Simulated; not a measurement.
# Li12La4Bi8, a composed functional: a self-consistent calculation at fixed positions

Program: an electronic-structure code (development build), plane waves with its own PAW datasets. The cell is strained, with displaced atoms. It was generated, and needn't be a real material.

## Input

Lengths are in Å, energies in eV and positions fractional. Keys for the starting density, mixing and convergence are left out.

```yaml
crystal:
  lattice:
    - [7.042486, 4.083888, 0.0966]
    - [-4.678424, 8.139081, 0.00142]
    - [4.76778, 0.052906, 7.430567]
  atoms:
    - { symbol: Li, position: [0.338929, 0.146299, 0.627851] }
    - { symbol: Li, position: [0.332242, 0.668601, 0.664199] }
    - { symbol: Li, position: [0.859793, 0.419294, 0.6285] }
    - { symbol: Li, position: [0.829069, 0.924584, 0.644605] }
    - { symbol: Li, position: [0.135708, 0.103996, 0.36118] }
    - { symbol: Li, position: [0.187215, 0.579488, 0.351736] }
    - { symbol: Li, position: [0.63798, 0.313669, 0.363778] }
    - { symbol: Li, position: [0.651163, 0.836384, 0.360695] }
    - { symbol: Li, position: [0.239161, 0.347148, 0.470655] }
    - { symbol: Li, position: [0.246562, 0.853889, 0.485932] }
    - { symbol: Li, position: [0.75823, 0.13481, 0.482957] }
    - { symbol: Li, position: [0.78307, 0.621447, 0.493206] }
    - { symbol: La, position: [0.996842, 0.000195, 0.968717] }
    - { symbol: La, position: [0.964858, 0.515223, 0.995489] }
    - { symbol: La, position: [0.48831, 0.25298, 0.961194] }
    - { symbol: La, position: [0.492077, 0.742439, 0.002072] }
    - { symbol: Bi, position: [0.011393, 0.350843, 0.226549] }
    - { symbol: Bi, position: [0.046828, 0.817465, 0.233808] }
    - { symbol: Bi, position: [0.517529, 0.057435, 0.251328] }
    - { symbol: Bi, position: [0.544378, 0.55655, 0.275266] }
    - { symbol: Bi, position: [0.471689, 0.425543, 0.722855] }
    - { symbol: Bi, position: [0.446411, 0.933161, 0.722367] }
    - { symbol: Bi, position: [0.944063, 0.207853, 0.762492] }
    - { symbol: Bi, position: [0.934281, 0.72683, 0.759154] }
kpoints:
  mp_grid: { grid: [3, 2, 3], shift: [0.5, 0.5, 0.5] }
magnetization:
  spin_polarized: false
scf:
  occupations: { method: fermi_dirac }
  lower_state_search: "off"
hamiltonian:
  pseudopotentials: { kind: paw }
  xc:
    exchange: { pbe: { weight: 1.0, kappa: 0.719, mu: 0.2663 } }
    correlation: pbesol
basis:
  ecutwfc: 420
```

## Result

- Free energy: -127602.3987 eV per cell, -5316.7666 eV per atom (its zero depends on the PAW datasets)
- Energy extrapolated to zero smearing: -127602.3854 eV per cell
- Valence electrons: 200
- k-points at the start of the run: 9
- Spin: not polarised

Electrons near each atom are the smooth valence density's integral over a sphere (radii in Å: Li 1.40, La 1.40, Bi 1.40). The spheres may overlap, only waves up to 11 Å⁻¹ are summed, and the values aren't ionic charges.

| Atom | Electrons |
|---|---|
| Li 1 | 2.82 |
| Li 2 | 2.76 |
| Li 3 | 2.72 |
| Li 4 | 2.75 |
| Li 5 | 2.68 |
| Li 6 | 2.74 |
| Li 7 | 2.87 |
| Li 8 | 2.78 |
| Li 9 | 2.53 |
| Li 10 | 2.55 |
| Li 11 | 2.52 |
| Li 12 | 2.57 |
| La 13 | 8.25 |
| La 14 | 8.27 |
| La 15 | 8.20 |
| La 16 | 8.20 |
| Bi 17 | 13.07 |
| Bi 18 | 13.04 |
| Bi 19 | 13.05 |
| Bi 20 | 13.08 |
| Bi 21 | 13.09 |
| Bi 22 | 13.10 |
| Bi 23 | 13.10 |
| Bi 24 | 13.14 |

Long-wave Fourier components of the smooth valence density, as its integral over the cell times exp(-iG·r), in electrons:

| h k l | d, Å | Re | Im |
|---|---|---|---|
| 0 1 0 | 8.947 | -0.79 | 1.39 |
| 0 0 1 | 7.381 | 9.91 | 2.81 |
| 1 0 1 | 7.201 | 7.33 | 1.37 |
| 1 0 0 | 7.056 | -0.57 | 4.00 |
| 0 1 -1 | 6.792 | -2.39 | -4.75 |
| 1 -1 1 | 6.031 | -0.14 | 6.24 |
| 1 1 0 | 6.009 | 0.67 | -3.10 |
| 1 1 1 | 5.266 | -3.07 | 3.36 |
| 1 -1 0 | 5.167 | -2.55 | -7.00 |
| 0 1 1 | 4.999 | 2.44 | 5.74 |
| 0 2 0 | 4.473 | -1.78 | 10.1 |
| 0 2 -1 | 4.473 | -1.07 | 10.1 |
| 1 -1 2 | 4.294 | 3.86 | 10.8 |
| 1 0 2 | 4.256 | -2.92 | -0.93 |

This state isn't known to be the ground state.
